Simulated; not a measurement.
# NaSn, PBE: a self-consistent calculation at fixed positions

Program: an electronic-structure code (development build), plane waves with its own PAW datasets. The cell is a known structure type with other elements put in, then strained and with its atoms displaced. It was generated, and needn't be a real material.

## Input

Lengths are in Å, energies in eV and positions fractional. Keys for the starting density, mixing and convergence are left out.

```yaml
crystal:
  lattice:
    - [0.021665, 2.955733, 2.934513]
    - [2.897669, 0.04423, 2.911947]
    - [2.91549, 2.950988, 0.02641]
  atoms:
    - { symbol: Na, position: [0.003609, 0.997918, 0.000827] }
    - { symbol: Sn, position: [0.523816, 0.520613, 0.460221] }
kpoints:
  mp_grid: { grid: [5, 5, 5], shift: [0.5, 0.5, 0.0] }
magnetization:
  spin_polarized: false
scf:
  occupations: { method: methfessel_paxton, width: 0.2022 }
  lower_state_search: "off"
hamiltonian:
  pseudopotentials: { kind: paw }
  xc: pbe
basis:
  ecutwfc: 420
```

## Result

- Free energy: -7509.7990 eV per cell, -3754.8995 eV per atom (its zero depends on the PAW datasets)
- Energy extrapolated to zero smearing: -7509.8000 eV per cell
- Valence electrons: 23
- k-points at the start of the run: 63
- Spin: not polarised

Electrons near each atom are the smooth valence density's integral over a sphere (radii in Å: Na 1.40, Sn 1.40). The spheres may overlap, only waves up to 11 Å⁻¹ are summed, and the values aren't ionic charges.

| Atom | Electrons |
|---|---|
| Na 1 | 8.52 |
| Sn 2 | 12.17 |

Long-wave Fourier components of the smooth valence density, as the integral over the cell of the density times exp(-iG·r), in electrons:

| h k l | d, Å | Re | Im |
|---|---|---|---|
| 1 1 1 | 3.398 | -1.99 | 0.16 |
| 1 0 0 | 3.365 | -1.86 | 1.17 |
| 0 0 1 | 3.358 | -1.67 | -2.24 |
| 0 1 0 | 3.330 | -1.84 | 1.23 |
| 1 0 1 | 2.931 | 14.4 | 0.61 |
| 1 1 0 | 2.910 | 14.1 | -2.24 |
| 0 1 1 | 2.896 | 14.3 | 0.99 |
| 2 1 1 | 2.082 | 10.9 | -1.19 |
| 1 1 2 | 2.074 | 10.8 | 1.09 |
| 1 2 1 | 2.054 | 10.8 | -0.87 |
| 1 0 -1 | 2.051 | 10.4 | -2.20 |
| 0 1 -1 | 2.048 | 10.4 | -1.91 |
| 1 -1 0 | 2.046 | 10.8 | -0.30 |
| 2 1 2 | 1.779 | 0.43 | -0.52 |

This state isn't known to be the ground state.
